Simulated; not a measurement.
# Ta2Sn2, r2SCAN: a self-consistent calculation at fixed positions

Program: an electronic-structure code (development build), plane waves with its own PAW datasets. The cell is a known structure type with other elements put in, at an estimated volume. It was generated, and needn't be a real material.

## Input

Lengths are in Å, energies in eV and positions fractional. Keys for the starting density, mixing and convergence are left out.

```yaml
crystal:
  lattice:
    - [4.645244, 0.0, 0.0]
    - [0.0, 4.645244, 0.0]
    - [0.0, 0.0, 3.975536]
  atoms:
    - { symbol: Ta, position: [0.5, 0.5, 0.0] }
    - { symbol: Sn, position: [0.0, 0.5, 0.5] }
    - { symbol: Sn, position: [0.5, 0.0, 0.5] }
    - { symbol: Ta, position: [0.0, 0.0, 0.0] }
kpoints:
  mp_grid: { grid: [4, 4, 5], shift: [0.0, 0.0, 0.5] }
magnetization:
  spin_polarized: false
scf:
  occupations: { method: gaussian, width: 0.0315 }
  lower_state_search: "off"
hamiltonian:
  pseudopotentials: { kind: paw }
  xc: r2scan
basis:
  ecutwfc: 500
```

## Result

- Free energy: -31964.0602 eV per cell, -7991.0150 eV per atom (its zero depends on the PAW datasets)
- Energy extrapolated to zero smearing: -31964.0580 eV per cell
- Valence electrons: 54
- k-points at the start of the run: 18
- Spin: not polarised

Electrons near each atom are the smooth valence density's integral over a sphere (radii in Å: Ta 1.40, Sn 1.40). The spheres may overlap, only waves up to 11 Å⁻¹ are summed, and the values aren't ionic charges.

| Atom | Electrons |
|---|---|
| Ta 1 | 10.96 |
| Sn 2 | 12.35 |
| Sn 3 | 12.35 |
| Ta 4 | 10.96 |

Long-wave Fourier components of the smooth valence density, as its integral over the cell times exp(-iG·r), in electrons:

| h k l | d, Å | Re | Im |
|---|---|---|---|
| 0 0 1 | 3.975 | -2.79 | 0.00 |
| 1 1 0 | 3.285 | -3.21 | 0.00 |
| 1 -1 0 | 3.285 | -3.21 | 0.00 |
| 1 1 1 | 2.532 | 24.1 | 0.00 |
| 1 1 -1 | 2.532 | 24.1 | 0.00 |
| 1 -1 1 | 2.532 | 24.1 | 0.00 |
| 1 -1 -1 | 2.532 | 24.1 | 0.00 |
| 0 2 0 | 2.323 | 21.5 | 0.00 |
| 2 0 0 | 2.323 | 21.5 | 0.00 |
| 0 2 1 | 2.005 | -3.62 | 0.00 |
| 0 2 -1 | 2.005 | -3.62 | 0.00 |
| 2 0 1 | 2.005 | -3.62 | 0.00 |
| 2 0 -1 | 2.005 | -3.62 | 0.00 |
| 0 0 2 | 1.988 | 17.3 | 0.00 |

This state isn't known to be the ground state.
